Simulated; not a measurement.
# Ba2ReB6Mg, r2SCAN with spin-orbit coupling: a self-consistent calculation at fixed positions

Program: an electronic-structure code (development build), plane waves with its own PAW datasets. The cell is a known structure type with other elements put in, then strained and with its atoms displaced. It was generated, and needn't be a real material.

## Input

Lengths are in Å, energies in eV and positions fractional. Keys for the starting density, mixing and convergence are left out.

```yaml
crystal:
  lattice:
    - [0.004053, 3.876266, 3.871346]
    - [3.872586, 0.004049, 3.87135]
    - [3.873422, 3.877106, 0.003213]
  atoms:
    - { symbol: Ba, position: [0.227712, 0.25687, 0.250042] }
    - { symbol: Ba, position: [0.744018, 0.761594, 0.753018] }
    - { symbol: Re, position: [0.988417, 0.998478, 0.017277] }
    - { symbol: B, position: [0.752302, 0.251506, 0.248074] }
    - { symbol: B, position: [0.24147, 0.772612, 0.239432] }
    - { symbol: B, position: [0.234212, 0.758251, 0.764435] }
    - { symbol: B, position: [0.767232, 0.233594, 0.758661] }
    - { symbol: B, position: [0.23376, 0.237103, 0.769323] }
    - { symbol: B, position: [0.767668, 0.763768, 0.225594] }
    - { symbol: Mg, position: [0.509865, 0.511919, 0.484094] }
kpoints:
  mp_grid: { grid: [4, 4, 4], shift: [0.0, 0.0, 0.0] }
magnetization:
  noncollinear: true
  spin_orbit: true
scf:
  occupations: { method: fermi_dirac }
hamiltonian:
  pseudopotentials: { kind: paw_fr }
  xc: r2scan
basis:
  ecutwfc: 500
```

## Result

- Free energy: -25604.5875 eV per cell, -2560.4588 eV per atom (its zero depends on the PAW datasets)
- Energy extrapolated to zero smearing: -25604.5152 eV per cell
- Valence electrons: 63
- k-points at the start of the run: 36
- Spin: spinor wavefunctions, with every site's spin moment under 0.01 μB

Electrons near each atom are the smooth valence density's integral over a sphere (radii in Å: Ba 1.40, Re 1.40, B 1.15, Mg 1.40). The spheres may overlap, only waves up to 11 Å⁻¹ are summed, and the values aren't ionic charges.

| Atom | Electrons |
|---|---|
| Ba 1 | 7.81 |
| Ba 2 | 7.80 |
| Re 3 | 15.86 |
| B 4 | 3.14 |
| B 5 | 3.17 |
| B 6 | 3.01 |
| B 7 | 3.10 |
| B 8 | 3.04 |
| B 9 | 3.40 |
| Mg 10 | 10.67 |

Long-wave Fourier components of the smooth valence density, as its integral over the cell times exp(-iG·r), in electrons:

| h k l | d, Å | Re | Im |
|---|---|---|---|
| 1 1 1 | 4.475 | 2.34 | -0.01 |
| 0 0 1 | 4.470 | 4.03 | -2.13 |
| 0 1 0 | 4.469 | 4.05 | 0.73 |
| 1 0 0 | 4.469 | 4.53 | 1.44 |
| 1 0 1 | 3.875 | 12.0 | -0.76 |
| 0 1 1 | 3.871 | 11.9 | 0.14 |
| 1 1 0 | 3.870 | 11.9 | -0.66 |
| 1 1 2 | 2.740 | 17.8 | -0.22 |
| 2 1 1 | 2.739 | 17.7 | 0.48 |
| 1 2 1 | 2.738 | 17.8 | -1.11 |
| 0 1 -1 | 2.737 | 17.7 | -0.44 |
| 1 -1 0 | 2.737 | 17.8 | 1.23 |
| 1 0 -1 | 2.736 | 17.6 | 0.60 |
| 2 1 2 | 2.337 | -0.05 | -0.28 |

This state isn't known to be the ground state.
